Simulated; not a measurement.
# Bi4Zn4, r2SCAN: a self-consistent calculation at fixed positions

Program: an electronic-structure code (development build), plane waves with its own PAW datasets. The cell is disordered. It was generated, and needn't be a real material.

## Input

Lengths are in Å, energies in eV and positions fractional. Keys for the starting density, mixing and convergence are left out.

```yaml
crystal:
  lattice:
    - [7.375192, -0.223307, -0.453278]
    - [1.241853, 6.990035, -0.933533]
    - [0.923065, -0.783493, 5.933412]
  atoms:
    - { symbol: Bi, position: [0.385928, 0.307372, 0.694211] }
    - { symbol: Bi, position: [0.935961, 0.598549, 0.726946] }
    - { symbol: Bi, position: [0.588742, 0.890328, 0.183937] }
    - { symbol: Bi, position: [0.175969, 0.681889, 0.221293] }
    - { symbol: Zn, position: [0.392603, 0.82574, 0.69038] }
    - { symbol: Zn, position: [0.834227, 0.054124, 0.615181] }
    - { symbol: Zn, position: [0.137504, 0.169298, 0.257049] }
    - { symbol: Zn, position: [0.761375, 0.363154, 0.106673] }
kpoints:
  mp_grid: { grid: [3, 3, 3], shift: [0.5, 0.5, 0.5] }
magnetization:
  spin_polarized: false
scf:
  occupations: { method: gaussian, width: 0.1502 }
  lower_state_search: "off"
hamiltonian:
  pseudopotentials: { kind: paw }
  xc: r2scan
basis:
  ecutwfc: 500
```

## Result

- Free energy: -62940.6237 eV per cell, -7867.5780 eV per atom (its zero depends on the PAW datasets)
- Energy extrapolated to zero smearing: -62940.5910 eV per cell
- Valence electrons: 108
- k-points at the start of the run: 14
- Spin: not polarised

Electrons near each atom are the smooth valence density's integral over a sphere (radii in Å: Bi 1.40, Zn 1.40). The spheres may overlap, only waves up to 11 Å⁻¹ are summed, and the values aren't ionic charges.

| Atom | Electrons |
|---|---|
| Bi 1 | 12.61 |
| Bi 2 | 12.62 |
| Bi 3 | 12.63 |
| Bi 4 | 12.61 |
| Zn 5 | 10.77 |
| Zn 6 | 10.79 |
| Zn 7 | 10.78 |
| Zn 8 | 10.77 |

Long-wave Fourier components of the smooth valence density, as its integral over the cell times exp(-iG·r), in electrons:

| h k l | d, Å | Re | Im |
|---|---|---|---|
| 1 0 0 | 7.240 | 1.84 | -3.02 |
| 0 1 0 | 6.860 | 3.11 | 3.56 |
| 0 0 1 | 5.842 | -2.84 | 0.10 |
| 1 1 0 | 5.494 | -6.40 | 0.79 |
| 0 1 -1 | 5.112 | -9.59 | 7.82 |
| 1 0 1 | 4.881 | -5.40 | 1.63 |
| 1 -1 0 | 4.587 | -16.0 | 5.42 |
| 1 0 -1 | 4.272 | 0.95 | 11.2 |
| 1 1 -1 | 4.205 | 12.4 | -4.33 |
| 1 -1 1 | 4.147 | 0.09 | -1.67 |
| 0 1 1 | 3.990 | -9.38 | -4.60 |
| 1 1 1 | 3.826 | -13.7 | -12.8 |
| 2 0 0 | 3.620 | -6.69 | 9.38 |
| 2 1 0 | 3.468 | 6.01 | 6.01 |

This state isn't known to be the ground state.
